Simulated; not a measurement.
# CaCoC2S6, r2SCAN: a self-consistent calculation at fixed positions

Program: an electronic-structure code (development build), plane waves with its own PAW datasets. The cell is a known structure type with other elements put in, at an estimated volume. It was generated, and needn't be a real material.

## Input

Lengths are in Å, energies in eV and positions fractional. Keys for the starting density, mixing and convergence are left out.

```yaml
crystal:
  lattice:
    - [2.89560151, 5.01532585, 0.0]
    - [-2.89560151, 5.01532585, 0.0]
    - [0.0, -3.34355023, 6.46233316]
  atoms:
    - { symbol: Ca, position: [0.0, 0.0, 0.0] }
    - { symbol: Co, position: [0.5, 0.5, 0.5] }
    - { symbol: C, position: [0.2435, 0.2435, 0.7305] }
    - { symbol: C, position: [0.7565, 0.7565, 0.2695] }
    - { symbol: S, position: [0.4814, 0.9719, 0.732] }
    - { symbol: S, position: [0.2787, 0.4814, 0.732] }
    - { symbol: S, position: [0.9719, 0.2787, 0.732] }
    - { symbol: S, position: [0.5186, 0.0281, 0.268] }
    - { symbol: S, position: [0.7213, 0.5186, 0.268] }
    - { symbol: S, position: [0.0281, 0.7213, 0.268] }
kpoints:
  mp_grid: { grid: [4, 4, 3], shift: [0.5, 0.5, 0.5] }
magnetization:
  spin_polarized: false
scf:
  occupations: { method: fermi_dirac, width: 0.0434 }
  lower_state_search: "off"
hamiltonian:
  pseudopotentials: { kind: paw }
  xc: r2scan
basis:
  ecutwfc: 500
```

## Result

- Free energy: -12886.3037 eV per cell, -1288.6304 eV per atom (its zero depends on the PAW datasets)
- Energy extrapolated to zero smearing: -12886.2685 eV per cell
- Valence electrons: 71
- k-points at the start of the run: 24
- Spin: not polarised

Electrons near each atom are the smooth valence density's integral over a sphere (radii in Å: Ca 1.40, Co 1.39, C 1.06, S 1.32). The spheres may overlap, only waves up to 11 Å⁻¹ are summed, and the values aren't ionic charges.

| Atom | Electrons |
|---|---|
| Ca 1 | 8.35 |
| Co 2 | 16.19 |
| C 3 | 5.44 |
| C 4 | 5.44 |
| S 5 | 6.11 |
| S 6 | 6.11 |
| S 7 | 6.11 |
| S 8 | 6.11 |
| S 9 | 6.11 |
| S 10 | 6.11 |

Long-wave Fourier components of the smooth valence density, as its integral over the cell times exp(-iG·r), in electrons:

| h k l | d, Å | Re | Im |
|---|---|---|---|
| 0 0 1 | 6.462 | -11.6 | 0.00 |
| 0 1 0 | 4.856 | -8.73 | 0.00 |
| 1 0 0 | 4.856 | -8.73 | 0.00 |
| 1 1 -1 | 4.856 | -8.73 | 0.00 |
| 0 1 -1 | 4.454 | 8.33 | 0.00 |
| 1 0 -1 | 4.454 | 8.33 | 0.00 |
| 1 1 0 | 4.454 | 8.33 | 0.00 |
| 0 1 1 | 3.485 | 30.9 | 0.00 |
| 1 0 1 | 3.485 | 30.9 | 0.00 |
| 1 1 -2 | 3.485 | 30.9 | 0.00 |
| 0 0 2 | 3.231 | -3.15 | 0.00 |
| 0 1 -2 | 3.068 | -4.08 | 0.00 |
| 1 0 -2 | 3.068 | -4.07 | 0.00 |
| 1 1 1 | 3.068 | -4.07 | 0.00 |

This state isn't known to be the ground state.
